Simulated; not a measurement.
# Sc4Pd4Pb2, a composed functional: a self-consistent calculation at fixed positions

Program: an electronic-structure code (development build), plane waves with its own PAW datasets. The cell is a known structure type with other elements put in, then strained and with its atoms displaced. It was generated, and needn't be a real material.

## Input

Lengths are in Å, energies in eV and positions fractional. Keys for the starting density, mixing and convergence are left out.

```yaml
crystal:
  lattice:
    - [7.646328, 0.118797, 0.083612]
    - [0.118797, 7.41514, 0.130196]
    - [0.039182, 0.061012, 3.570191]
  atoms:
    - { symbol: Sc, position: [0.183284, 0.668818, 0.484773] }
    - { symbol: Sc, position: [0.316641, 0.168467, 0.494183] }
    - { symbol: Sc, position: [0.819503, 0.340895, 0.505807] }
    - { symbol: Sc, position: [0.655871, 0.828419, 0.521381] }
    - { symbol: Pd, position: [0.369425, 0.863319, 0.029729] }
    - { symbol: Pd, position: [0.151776, 0.358281, 0.003665] }
    - { symbol: Pd, position: [0.634829, 0.126257, 0.993141] }
    - { symbol: Pd, position: [0.885255, 0.644826, 0.000245] }
    - { symbol: Pb, position: [0.01173, 0.988109, 0.981523] }
    - { symbol: Pb, position: [0.497815, 0.533471, 0.045542] }
kpoints:
  mp_grid: { grid: [3, 3, 5], shift: [0.0, 0.0, 0.5] }
magnetization:
  spin_polarized: false
scf:
  occupations: { method: fermi_dirac }
  lower_state_search: "off"
hamiltonian:
  pseudopotentials: { kind: paw }
  xc: { exchange: { slater: 0.62, pbe: 0.38 }, correlation: lda }
basis:
  ecutwfc: 420
```

## Result

- Free energy: -59629.0944 eV per cell, -5962.9094 eV per atom (its zero depends on the PAW datasets)
- Energy extrapolated to zero smearing: -59629.0050 eV per cell
- Valence electrons: 144
- k-points at the start of the run: 23
- Spin: not polarised

Electrons near each atom are the smooth valence density's integral over a sphere (radii in Å: Sc 1.40, Pd 1.40, Pb 1.40). The spheres may overlap, only waves up to 11 Å⁻¹ are summed, and the values aren't ionic charges.

| Atom | Electrons |
|---|---|
| Sc 1 | 9.59 |
| Sc 2 | 9.58 |
| Sc 3 | 9.43 |
| Sc 4 | 9.55 |
| Pd 5 | 17.53 |
| Pd 6 | 17.39 |
| Pd 7 | 17.33 |
| Pd 8 | 17.37 |
| Pb 9 | 12.17 |
| Pb 10 | 12.23 |

Long-wave Fourier components of the smooth valence density, as its integral over the cell times exp(-iG·r), in electrons:

| h k l | d, Å | Re | Im |
|---|---|---|---|
| 1 0 0 | 7.642 | -1.60 | -4.29 |
| 0 1 0 | 7.409 | 1.48 | 4.87 |
| 1 1 0 | 5.404 | -13.6 | -0.31 |
| 1 -1 0 | 5.239 | -12.2 | 2.04 |
| 2 0 0 | 3.821 | -4.66 | -1.62 |
| 0 2 0 | 3.705 | -5.85 | -2.17 |
| 0 0 1 | 3.568 | 41.0 | -3.41 |
| 2 1 0 | 3.440 | -17.8 | 5.81 |
| 1 2 0 | 3.375 | 14.9 | 3.33 |
| 2 -1 0 | 3.354 | 19.9 | -11.9 |
| 1 -2 0 | 3.294 | -16.6 | -0.39 |
| 1 0 1 | 3.259 | -2.98 | 2.15 |
| 0 1 1 | 3.258 | 4.22 | 5.28 |
| 1 0 -1 | 3.207 | 5.14 | -5.24 |

This state isn't known to be the ground state.
